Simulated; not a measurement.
# Cu2F8Na4, RPBE: a self-consistent calculation at fixed positions

Program: an electronic-structure code (development build), plane waves with its own PAW datasets. The cell matches entry 7222943 of the Crystallography Open Database, at 1.034 times its volume per atom.

## Input

Lengths are in Å, energies in eV and positions fractional. Keys for the starting density, mixing and convergence are left out.

```yaml
crystal:
  lattice:
    - [3.30343344, 0.0, 0.0]
    - [0.0, 9.47449383, 0.0]
    - [-0.24652896, 0.0, 5.66922567]
  atoms:
    - { symbol: Cu, position: [0.0, 0.0, 0.0] }
    - { symbol: Cu, position: [0.0, 0.5, 0.5] }
    - { symbol: F, position: [0.5671, 0.45, 0.268] }
    - { symbol: F, position: [0.4329, 0.95, 0.232] }
    - { symbol: F, position: [0.4329, 0.55, 0.732] }
    - { symbol: F, position: [0.5671, 0.05, 0.768] }
    - { symbol: Na, position: [0.5137, 0.1825, 0.423] }
    - { symbol: Na, position: [0.4863, 0.6825, 0.077] }
    - { symbol: Na, position: [0.4863, 0.8175, 0.577] }
    - { symbol: Na, position: [0.5137, 0.3175, 0.923] }
    - { symbol: F, position: [0.0073, 0.1881, 0.1283] }
    - { symbol: F, position: [0.9927, 0.6881, 0.3717] }
    - { symbol: F, position: [0.9927, 0.8119, 0.8717] }
    - { symbol: F, position: [0.0073, 0.3119, 0.6283] }
kpoints:
  mp_grid: { grid: [5, 2, 3], shift: [0.5, 0.5, 0.5] }
magnetization:
  spin_polarized: false
scf:
  occupations: { method: methfessel_paxton, width: 0.2477 }
  lower_state_search: "off"
hamiltonian:
  pseudopotentials: { kind: paw }
  xc: rpbe
basis:
  ecutwfc: 420
```

## Result

- Free energy: -25708.9829 eV per cell, -1836.3559 eV per atom (its zero depends on the PAW datasets)
- Energy extrapolated to zero smearing: -25708.9557 eV per cell
- Valence electrons: 130
- k-points at the start of the run: 8
- Spin: not polarised

Electrons near each atom are the smooth valence density's integral over a sphere (radii in Å: Cu 1.40, F 0.96, Na 1.40). The spheres may overlap, only waves up to 11 Å⁻¹ are summed, and the values aren't ionic charges.

| Atom | Electrons |
|---|---|
| Cu 1 | 18.82 |
| Cu 2 | 18.82 |
| F 3 | 6.70 |
| F 4 | 6.70 |
| F 5 | 6.70 |
| F 6 | 6.70 |
| Na 7 | 8.32 |
| Na 8 | 8.32 |
| Na 9 | 8.32 |
| Na 10 | 8.32 |
| F 11 | 6.73 |
| F 12 | 6.73 |
| F 13 | 6.73 |
| F 14 | 6.73 |

Long-wave Fourier components of the smooth valence density, as its integral over the cell times exp(-iG·r), in electrons:

| h k l | d, Å | Re | Im |
|---|---|---|---|
| 0 1 1 | 4.865 | 31.9 | 0.00 |
| 0 1 -1 | 4.865 | 31.9 | 0.00 |
| 0 2 0 | 4.737 | 15.4 | 0.00 |
| 0 2 1 | 3.635 | -8.07 | 0.00 |
| 0 2 -1 | 3.635 | 8.07 | 0.00 |
| 1 0 0 | 3.300 | 4.33 | 0.00 |
| 1 1 0 | 3.117 | 4.03 | 0.00 |
| 1 -1 0 | 3.117 | -4.03 | 0.00 |
| 0 0 2 | 2.835 | 21.1 | 0.00 |
| 1 1 -1 | 2.780 | 48.7 | 0.00 |
| 1 -1 -1 | 2.780 | 48.7 | 0.00 |
| 0 3 1 | 2.759 | 37.6 | 0.00 |
| 0 3 -1 | 2.759 | 37.6 | 0.00 |
| 0 1 2 | 2.716 | 1.37 | 0.00 |

This state isn't known to be the ground state.
